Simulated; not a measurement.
# Na2Gd2S4Se, r2SCAN: a self-consistent calculation at fixed positions

Program: an electronic-structure code (development build), plane waves with its own PAW datasets. The cell is a crystal's, with a point defect. It was generated, and needn't be a real material.

## Input

Lengths are in Å, energies in eV and positions fractional. Keys for the starting density, mixing and convergence are left out.

```yaml
crystal:
  lattice:
    - [6.399197, 3.607081, -0.108835]
    - [-2.170328, 3.671622, 0.024883]
    - [-2.262068, 1.218336, 6.926883]
  atoms:
    - { symbol: Na, position: [0.002669, 0.031871, 0.026931] }
    - { symbol: Na, position: [0.499034, 0.513605, 0.972995] }
    - { symbol: Gd, position: [0.255761, 0.25443, 0.471301] }
    - { symbol: Gd, position: [0.809634, 0.747305, 0.576904] }
    - { symbol: S, position: [0.145581, 0.63135, 0.731481] }
    - { symbol: S, position: [0.594073, 0.067115, 0.74615] }
    - { symbol: S, position: [0.370685, 0.899012, 0.274308] }
    - { symbol: S, position: [0.906921, 0.340245, 0.277516] }
    - { symbol: Se, position: [0.345397, 0.021851, 0.917214] }
kpoints:
  mp_grid: { grid: [3, 5, 3], shift: [0.5, 0.0, 0.0] }
magnetization:
  spin_polarized: false
scf:
  occupations: { method: fermi_dirac }
  lower_state_search: standard
hamiltonian:
  pseudopotentials: { kind: paw }
  xc: r2scan
basis:
  ecutwfc: 500
```

## Result

- Free energy: -30765.4827 eV per cell, -3418.3870 eV per atom (its zero depends on the PAW datasets)
- Energy extrapolated to zero smearing: -30765.3302 eV per cell
- Valence electrons: 94
- k-points at the start of the run: 23
- Spin: not polarised

Electrons near each atom are the smooth valence density's integral over a sphere (radii in Å: Na 1.40, Gd 1.40, S 1.32, Se 1.40). The spheres may overlap, only waves up to 11 Å⁻¹ are summed, and the values aren't ionic charges.

| Atom | Electrons |
|---|---|
| Na 1 | 8.25 |
| Na 2 | 8.63 |
| Gd 3 | 15.83 |
| Gd 4 | 15.81 |
| S 5 | 5.43 |
| S 6 | 5.38 |
| S 7 | 5.35 |
| S 8 | 5.32 |
| Se 9 | 15.17 |

Long-wave Fourier components of the smooth valence density, as its integral over the cell times exp(-iG·r), in electrons:

| h k l | d, Å | Re | Im |
|---|---|---|---|
| 1 0 0 | 7.192 | -3.42 | -15.7 |
| 0 0 1 | 6.894 | -2.91 | 11.7 |
| 1 0 -1 | 5.574 | -8.79 | -1.57 |
| 1 0 1 | 4.538 | -13.5 | -12.6 |
| 0 1 1 | 4.087 | 1.20 | 2.49 |
| 0 1 0 | 4.061 | 13.8 | -2.27 |
| 1 -1 -1 | 3.677 | -18.7 | -3.47 |
| 1 1 0 | 3.603 | -19.0 | -6.54 |
| 2 0 0 | 3.596 | -9.20 | 20.2 |
| 2 0 -1 | 3.492 | 25.5 | 5.68 |
| 1 -1 0 | 3.473 | 18.3 | -11.6 |
| 0 0 2 | 3.447 | 24.0 | 5.84 |
| 1 1 1 | 3.441 | 17.8 | -21.1 |
| 1 0 -2 | 3.388 | -22.0 | 5.56 |

This state isn't known to be the ground state.
